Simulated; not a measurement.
# S8Au2P2, a composed functional: a self-consistent calculation at fixed positions

Program: an electronic-structure code (development build), plane waves with its own PAW datasets. The cell is a slab in vacuum. It was generated, and needn't be a real material.

## Input

Lengths are in Å, energies in eV and positions fractional. Keys for the starting density, mixing and convergence are left out.

```yaml
crystal:
  lattice:
    - [7.831521, 0.0, 0.0]
    - [0.488452, 6.10966, 0.0]
    - [0.0, 0.0, 22.45455457]
  atoms:
    - { symbol: S, position: [0.540448, 0.523238, 0.54037128] }
    - { symbol: S, position: [0.681764, 0.628271, 0.38717019] }
    - { symbol: S, position: [0.772751, 0.152998, 0.46644562] }
    - { symbol: S, position: [0.383237, 0.045836, 0.45142909] }
    - { symbol: S, position: [0.872732, 0.369465, 0.62145764] }
    - { symbol: S, position: [0.50374, 0.03357, 0.61142513] }
    - { symbol: Au, position: [0.061795, 0.058396, 0.47445173] }
    - { symbol: Au, position: [0.704322, 0.665635, 0.60740594] }
    - { symbol: S, position: [0.145328, 0.914258, 0.55474071] }
    - { symbol: S, position: [0.013223, 0.283665, 0.37854236] }
    - { symbol: P, position: [0.370236, 0.86847, 0.53945518] }
    - { symbol: P, position: [0.758389, 0.280026, 0.38705971] }
kpoints:
  mp_grid: { grid: [3, 3, 1], shift: [0.5, 0.0, 0.0] }
magnetization:
  spin_polarized: false
scf:
  occupations: { method: gaussian, width: 0.0145 }
  lower_state_search: "off"
hamiltonian:
  pseudopotentials: { kind: paw }
  xc:
    exchange: { pbe: { weight: 1.0, kappa: 0.668, mu: 0.2414 } }
    correlation: pbe
efield:
  axis: 3
  dipole_correction: true
  amplitude: 0.218
basis:
  ecutwfc: 420
```

## Result

- Free energy: -35102.8222 eV per cell, -2925.2352 eV per atom (its zero depends on the PAW datasets)
- Energy extrapolated to zero smearing: -35102.8219 eV per cell
- Valence electrons: 96
- k-points at the start of the run: 5
- Spin: not polarised

Electrons near each atom are the smooth valence density's integral over a sphere (radii in Å: S 1.32, Au 1.40, P 1.39). The spheres may overlap, only waves up to 11 Å⁻¹ are summed, and the values aren't ionic charges.

| Atom | Electrons |
|---|---|
| S 1 | 5.24 |
| S 2 | 5.10 |
| S 3 | 5.57 |
| S 4 | 5.14 |
| S 5 | 5.20 |
| S 6 | 5.14 |
| Au 7 | 18.13 |
| Au 8 | 17.98 |
| S 9 | 6.07 |
| S 10 | 5.38 |
| P 11 | 5.31 |
| P 12 | 5.23 |

Long-wave Fourier components of the smooth valence density, as the integral over the cell of the density times exp(-iG·r), in electrons:

| h k l | d, Å | Re | Im |
|---|---|---|---|
| 0 0 1 | 22.455 | -81.9 | 7.09 |
| 0 0 2 | 11.227 | 47.3 | -10.3 |
| 1 0 0 | 7.807 | 4.98 | 18.4 |
| 0 0 3 | 7.485 | -10.1 | 7.74 |
| 1 0 1 | 7.374 | -12.1 | -20.6 |
| 1 0 -1 | 7.374 | 1.46 | -3.27 |
| 1 0 2 | 6.410 | 16.6 | 10.3 |
| 1 0 -2 | 6.410 | -3.81 | -17.6 |
| 0 1 0 | 6.110 | 12.6 | -0.49 |
| 0 1 1 | 5.895 | -27.6 | -3.67 |
| 0 1 -1 | 5.895 | -1.94 | 5.77 |
| 0 0 4 | 5.614 | -13.4 | -0.02 |
| 1 0 3 | 5.403 | -16.8 | 4.77 |
| 1 0 -3 | 5.403 | 0.54 | 33.7 |

This state isn't known to be the ground state.
